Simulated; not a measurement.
# Pd2N2S10Rb2, a composed functional: a self-consistent calculation at fixed positions

Program: an electronic-structure code (development build), plane waves with its own PAW datasets. The cell is a known structure type with other elements put in, then strained and with its atoms displaced. It was generated, and needn't be a real material.

## Input

Lengths are in Å, energies in eV and positions fractional. Keys for the starting density, mixing and convergence are left out.

```yaml
crystal:
  lattice:
    - [6.056783, 0.015618, 0.009864]
    - [0.01815, 6.958694, 0.070633]
    - [-1.838838, 0.080631, 8.527762]
  atoms:
    - { symbol: Pd, position: [0.487931, 0.976431, 0.492518] }
    - { symbol: Pd, position: [0.498234, 0.465146, 0.503135] }
    - { symbol: "N", position: [0.135539, 0.225887, 0.60718] }
    - { symbol: "N", position: [0.907781, 0.773929, 0.389923] }
    - { symbol: S, position: [0.719534, 0.230081, 0.624571] }
    - { symbol: S, position: [0.241283, 0.774408, 0.363028] }
    - { symbol: S, position: [0.699944, 0.250877, 0.897462] }
    - { symbol: S, position: [0.277235, 0.748666, 0.108727] }
    - { symbol: S, position: [0.042842, 0.754109, 0.665851] }
    - { symbol: S, position: [0.983162, 0.243558, 0.337928] }
    - { symbol: S, position: [0.319339, 0.973248, 0.730281] }
    - { symbol: S, position: [0.706063, 0.482032, 0.28148] }
    - { symbol: S, position: [0.697352, 0.999289, 0.291335] }
    - { symbol: S, position: [0.328086, 0.508314, 0.7155] }
    - { symbol: Rb, position: [0.291484, 0.258599, 0.044937] }
    - { symbol: Rb, position: [0.750171, 0.757305, 0.960754] }
kpoints:
  mp_grid: { grid: [3, 3, 2], shift: [0.5, 0.0, 0.5] }
magnetization:
  spin_polarized: false
scf:
  occupations: { method: fermi_dirac }
  lower_state_search: "off"
hamiltonian:
  pseudopotentials: { kind: paw }
  xc: { exchange: slater, correlation: lda }
basis:
  ecutwfc: 420
```

## Result

- Free energy: -29467.7506 eV per cell, -1841.7344 eV per atom (its zero depends on the PAW datasets)
- Energy extrapolated to zero smearing: -29467.6077 eV per cell
- Valence electrons: 124
- k-points at the start of the run: 9
- Spin: not polarised

Electrons near each atom are the smooth valence density's integral over a sphere (radii in Å: Pd 1.40, N 1.02, S 1.32, Rb 1.40). The spheres may overlap, only waves up to 11 Å⁻¹ are summed, and the values aren't ionic charges.

| Atom | Electrons |
|---|---|
| Pd 1 | 17.46 |
| Pd 2 | 17.35 |
| N 3 | 4.25 |
| N 4 | 4.38 |
| S 5 | 5.23 |
| S 6 | 5.33 |
| S 7 | 5.06 |
| S 8 | 5.11 |
| S 9 | 5.07 |
| S 10 | 5.02 |
| S 11 | 5.12 |
| S 12 | 5.06 |
| S 13 | 5.15 |
| S 14 | 5.10 |
| Rb 15 | 7.47 |
| Rb 16 | 7.46 |

Long-wave Fourier components of the smooth valence density, as its integral over the cell times exp(-iG·r), in electrons:

| h k l | d, Å | Re | Im |
|---|---|---|---|
| 0 0 1 | 8.529 | -34.3 | -1.06 |
| 0 1 0 | 6.958 | 3.09 | -0.64 |
| 1 0 0 | 5.923 | -27.7 | -2.46 |
| 0 1 1 | 5.445 | 3.05 | 0.47 |
| 1 0 -1 | 5.426 | 13.8 | 4.07 |
| 0 1 -1 | 5.339 | -7.30 | 2.35 |
| 1 1 0 | 4.531 | 2.62 | 3.77 |
| 1 -1 0 | 4.489 | -0.43 | -5.21 |
| 1 0 1 | 4.448 | 24.0 | -0.14 |
| 1 -1 -1 | 4.287 | 3.35 | 0.24 |
| 1 1 -1 | 4.270 | -4.05 | -0.17 |
| 0 0 2 | 4.265 | 23.9 | 1.18 |
| 1 0 -2 | 3.866 | -9.80 | -1.49 |
| 1 1 1 | 3.778 | -10.0 | 2.10 |

This state isn't known to be the ground state.
